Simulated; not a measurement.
# K, PBE: a self-consistent calculation at fixed positions

Program: an electronic-structure code (development build), plane waves with its own PAW datasets. The cell is a known structure type with other elements put in, at an estimated volume. It was generated, and needn't be a real material.

## Input

Lengths are in Å, energies in eV and positions fractional. Keys for the starting density, mixing and convergence are left out.

```yaml
crystal:
  lattice:
    - [-2.562954, 2.562954, 2.562954]
    - [2.562954, -2.562954, 2.562954]
    - [2.562954, 2.562954, -2.562954]
  atoms:
    - { symbol: K, position: [0.0, 0.0, 0.0] }
kpoints:
  mp_grid: { grid: [5, 5, 5], shift: [0.0, 0.0, 0.0] }
magnetization:
  spin_polarized: false
scf:
  occupations: { method: gaussian, width: 0.0557 }
  lower_state_search: "off"
hamiltonian:
  pseudopotentials: { kind: paw }
  xc: pbe
basis:
  ecutwfc: 420
```

## Result

- Free energy: -1537.7764 eV per cell, -1537.7764 eV per atom (its zero depends on the PAW datasets)
- Energy extrapolated to zero smearing: -1537.7738 eV per cell
- Valence electrons: 9
- k-points at the start of the run: 10
- Spin: not polarised

Electrons near each atom are the smooth valence density's integral over a sphere (radii in Å: K 1.40). The spheres may overlap, only waves up to 11 Å⁻¹ are summed, and the values aren't ionic charges.

| Atom | Electrons |
|---|---|
| K 1 | 7.80 |

Long-wave Fourier components of the smooth valence density, as its integral over the cell times exp(-iG·r), in electrons:

| h k l | d, Å | Re | Im |
|---|---|---|---|
| 0 0 1 | 3.625 | 5.79 | 0.00 |
| 0 1 0 | 3.625 | 5.79 | 0.00 |
| 0 1 -1 | 3.625 | 5.79 | 0.00 |
| 1 0 0 | 3.625 | 5.79 | 0.00 |
| 1 0 -1 | 3.625 | 5.79 | 0.00 |
| 1 -1 0 | 3.625 | 5.79 | 0.00 |
| 1 1 -1 | 2.563 | 4.31 | 0.00 |
| 1 -1 1 | 2.563 | 4.31 | 0.00 |
| 1 -1 -1 | 2.563 | 4.31 | 0.00 |
| 0 1 1 | 2.093 | 3.21 | 0.00 |
| 0 1 -2 | 2.093 | 3.21 | 0.00 |
| 1 0 1 | 2.093 | 3.21 | 0.00 |
| 1 0 -2 | 2.093 | 3.21 | 0.00 |
| 1 -2 0 | 2.093 | 3.21 | 0.00 |

This state isn't known to be the ground state.
